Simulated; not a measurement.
# Au6Ga2Sr2, LDA: a self-consistent calculation at fixed positions

Program: an electronic-structure code (development build), plane waves with its own PAW datasets. The cell is a known structure type with other elements put in, at an estimated volume, with no exact symmetry. It was generated, and needn't be a real material.

## Input

Lengths are in Å, energies in eV and positions fractional. Keys for the starting density, mixing and convergence are left out.

```yaml
crystal:
  lattice:
    - [6.43267619, 0.19033934, -0.01427344]
    - [0.19033934, 6.42222774, -0.21327616]
    - [-0.01249955, -0.18677123, 5.67074311]
  atoms:
    - { symbol: Au, position: [0.983623, 0.501147, 0.496766] }
    - { symbol: Au, position: [0.967241, 0.017035, 0.513669] }
    - { symbol: Au, position: [0.501321, 0.03698, 0.492192] }
    - { symbol: Au, position: [0.477397, 0.519061, 0.474069] }
    - { symbol: Au, position: [0.252896, 0.256383, 0.833712] }
    - { symbol: Au, position: [0.736456, 0.729418, 0.174106] }
    - { symbol: Ga, position: [0.239378, 0.223714, 0.271145] }
    - { symbol: Ga, position: [0.710574, 0.785813, 0.738764] }
    - { symbol: Sr, position: [0.267064, 0.728169, 0.000247] }
    - { symbol: Sr, position: [0.771566, 0.256496, 0.986084] }
kpoints:
  mp_grid: { grid: [3, 3, 3], shift: [0.0, 0.0, 0.5] }
magnetization:
  spin_polarized: false
scf:
  occupations: { method: fermi_dirac }
  lower_state_search: "off"
hamiltonian:
  pseudopotentials: { kind: paw }
  xc: lda
basis:
  ecutwfc: 420
```

## Result

- Free energy: -91496.6625 eV per cell, -9149.6662 eV per atom (its zero depends on the PAW datasets)
- Energy extrapolated to zero smearing: -91496.5981 eV per cell
- Valence electrons: 160
- k-points at the start of the run: 14
- Spin: not polarised

Electrons near each atom are the smooth valence density's integral over a sphere (radii in Å: Au 1.40, Ga 1.40, Sr 1.40). The spheres may overlap, only waves up to 11 Å⁻¹ are summed, and the values aren't ionic charges.

| Atom | Electrons |
|---|---|
| Au 1 | 17.78 |
| Au 2 | 17.78 |
| Au 3 | 17.90 |
| Au 4 | 17.77 |
| Au 5 | 17.87 |
| Au 6 | 17.87 |
| Ga 7 | 12.27 |
| Ga 8 | 12.16 |
| Sr 9 | 7.98 |
| Sr 10 | 7.99 |

Long-wave Fourier components of the smooth valence density, as its integral over the cell times exp(-iG·r), in electrons:

| h k l | d, Å | Re | Im |
|---|---|---|---|
| 1 0 0 | 6.424 | -3.90 | 2.53 |
| 0 1 0 | 6.403 | -0.19 | -3.91 |
| 0 0 1 | 5.661 | -36.8 | -2.07 |
| 1 1 0 | 4.675 | -38.0 | -2.10 |
| 1 -1 0 | 4.407 | 36.6 | 9.27 |
| 0 1 -1 | 4.387 | -8.60 | -2.04 |
| 1 0 -1 | 4.251 | -4.33 | -4.32 |
| 1 0 1 | 4.244 | 3.56 | -0.86 |
| 0 1 1 | 4.109 | 3.27 | 7.97 |
| 1 1 -1 | 3.695 | 5.10 | -5.16 |
| 1 -1 1 | 3.555 | -5.07 | -3.32 |
| 1 1 1 | 3.521 | -5.34 | -4.79 |
| 1 -1 -1 | 3.405 | 7.41 | 0.31 |
| 2 0 0 | 3.212 | -3.99 | 5.81 |

This state isn't known to be the ground state.
